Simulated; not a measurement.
# Cu2O4Cr2, PBE +U: a self-consistent calculation at fixed positions

Program: an electronic-structure code (development build), plane waves with its own PAW datasets. The cell matches entry 8104065 of the Crystallography Open Database, at 1.023 times its volume per atom.

## Input

Lengths are in Å, energies in eV and positions fractional. Keys for the starting density, mixing and convergence are left out.

```yaml
crystal:
  lattice:
    - [2.99687767, 0.0, 0.0]
    - [-1.49843883, 2.59537265, 0.0]
    - [0.0, 0.0, 11.48769517]
  atoms:
    - { symbol: Cu, position: [0.3333, 0.6667, 0.25], spin: 1.0 }
    - { symbol: Cu, position: [0.6666, 0.3333, 0.75], spin: -1.0 }
    - { symbol: O, position: [0.3333, 0.6667, 0.0881] }
    - { symbol: O, position: [0.6666, 0.3333, 0.5881] }
    - { symbol: O, position: [0.3333, 0.6667, 0.4119] }
    - { symbol: O, position: [0.6667, 0.3334, 0.9119] }
    - { symbol: Cr, position: [0.0, 0.0, 0.0], spin: 3.0 }
    - { symbol: Cr, position: [0.0, 0.0, 0.5], spin: -3.0 }
kpoints:
  mp_grid: { grid: [7, 7, 2], shift: [0.0, 0.0, 0.0] }
magnetization:
  spin_polarized: true
scf:
  occupations: { method: fermi_dirac }
hamiltonian:
  pseudopotentials: { kind: paw }
  xc: pbe
  hubbard:
    projectors: all-electron-ortho-atomic
    sites:
      - { species: Cr, l: d, u_eff: 3.29 }
      - { species: Cu, l: d, u_eff: 3.28 }
basis:
  ecutwfc: 420
```

## Result

- Free energy: -22272.4891 eV per cell, -2784.0611 eV per atom (its zero depends on the PAW datasets)
- Energy extrapolated to zero smearing: -22272.4891 eV per cell
- Valence electrons: 90
- k-points at the start of the run: 50
- Spin: collinear
- Total spin moment of the cell: about 0.0 μB

Electrons near each atom are the smooth valence density's integral over a sphere (radii in Å: Cu 1.40, O 0.95, Cr 1.40). The spheres may overlap, only waves up to 11 Å⁻¹ are summed, and the values aren't ionic charges. The spin moments are the program's own, from other spheres that don't overlap.

| Atom | Electrons | Spin moment, μB |
|---|---|---|
| Cu 1 | 18.90 | 0.00 |
| Cu 2 | 18.90 | 0.00 |
| O 3 | 5.76 | -0.04 |
| O 4 | 5.76 | 0.04 |
| O 5 | 5.76 | 0.04 |
| O 6 | 5.76 | -0.04 |
| Cr 7 | 13.94 | 2.50 |
| Cr 8 | 13.94 | -2.50 |

Long-wave Fourier components of the smooth valence density, as its integral over the cell times exp(-iG·r), in electrons:

| h k l | d, Å | Re | Im |
|---|---|---|---|
| 0 0 2 | 5.744 | -0.59 | 0.00 |
| 0 0 4 | 2.872 | 36.2 | 0.00 |
| 0 1 0 | 2.595 | -4.80 | 0.00 |
| 1 0 0 | 2.595 | -4.81 | -0.01 |
| 1 -1 0 | 2.595 | -4.81 | -0.01 |
| 0 1 1 | 2.532 | 30.3 | 0.00 |
| 0 1 -1 | 2.532 | -30.3 | 0.00 |
| 1 0 1 | 2.532 | -30.3 | -0.01 |
| 1 0 -1 | 2.532 | 30.3 | 0.01 |
| 1 -1 1 | 2.532 | 30.3 | 0.01 |
| 1 -1 -1 | 2.532 | -30.3 | -0.01 |
| 0 1 2 | 2.365 | 25.1 | 0.00 |
| 0 1 -2 | 2.365 | 25.1 | 0.00 |
| 1 0 2 | 2.365 | 25.1 | 0.01 |

This state isn't known to be the ground state.
